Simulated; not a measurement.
# SnZr2Sb3, a composed functional: a self-consistent calculation at fixed positions

Program: an electronic-structure code (development build), plane waves with its own PAW datasets. The cell is a known structure type with other elements put in, at an estimated volume, with no exact symmetry. It was generated, and needn't be a real material.

## Input

Lengths are in Å, energies in eV and positions fractional. Keys for the starting density, mixing and convergence are left out.

```yaml
crystal:
  lattice:
    - [4.12170481, -0.05193666, 0.1348681]
    - [-0.05193666, 4.07959683, -0.15331868]
    - [0.29767565, -0.33839946, 8.71874595]
  atoms:
    - { symbol: Sn, position: [0.005912, 0.020285, 0.006363] }
    - { symbol: Zr, position: [0.009716, 0.498298, 0.726839] }
    - { symbol: Zr, position: [0.51728, 0.018025, 0.263606] }
    - { symbol: Sb, position: [0.487782, 0.500306, 0.992712] }
    - { symbol: Sb, position: [0.957801, 0.521052, 0.394242] }
    - { symbol: Sb, position: [0.484475, 0.997652, 0.613996] }
kpoints:
  mp_grid: { grid: [5, 5, 2], shift: [0.5, 0.5, 0.5] }
magnetization:
  spin_polarized: false
scf:
  occupations: { method: methfessel_paxton, width: 0.0256 }
  lower_state_search: "off"
hamiltonian:
  pseudopotentials: { kind: paw }
  xc: { exchange: { b88: 0.75, slater: 0.25 }, correlation: vwn5 }
basis:
  ecutwfc: 420
```

## Result

- Free energy: -33972.6817 eV per cell, -5662.1136 eV per atom (its zero depends on the PAW datasets)
- Energy extrapolated to zero smearing: -33972.6816 eV per cell
- Valence electrons: 83
- k-points at the start of the run: 25
- Spin: not polarised

Electrons near each atom are the smooth valence density's integral over a sphere (radii in Å: Sn 1.40, Zr 1.40, Sb 1.40). The spheres may overlap, only waves up to 11 Å⁻¹ are summed, and the values aren't ionic charges.

| Atom | Electrons |
|---|---|
| Sn 1 | 12.48 |
| Zr 2 | 10.01 |
| Zr 3 | 10.00 |
| Sb 4 | 13.33 |
| Sb 5 | 13.24 |
| Sb 6 | 13.25 |

Long-wave Fourier components of the smooth valence density, as its integral over the cell times exp(-iG·r), in electrons:

| h k l | d, Å | Re | Im |
|---|---|---|---|
| 0 0 1 | 8.686 | 2.82 | 0.59 |
| 0 0 2 | 4.343 | 9.96 | -0.99 |
| 1 0 0 | 4.114 | -1.07 | 1.01 |
| 0 1 0 | 4.070 | -0.83 | -0.61 |
| 1 0 1 | 3.816 | 2.39 | -1.85 |
| 0 1 -1 | 3.796 | -0.07 | -0.07 |
| 1 0 -1 | 3.627 | -4.86 | -2.98 |
| 0 1 1 | 3.583 | -0.19 | -4.19 |
| 1 0 2 | 3.089 | -3.14 | 12.4 |
| 0 1 -2 | 3.088 | -0.82 | 16.6 |
| 1 -1 0 | 2.925 | -11.5 | -2.27 |
| 0 0 3 | 2.895 | 28.4 | -0.07 |
| 1 0 -2 | 2.894 | 3.45 | -13.5 |
| 0 1 2 | 2.864 | -2.73 | -15.7 |

This state isn't known to be the ground state.
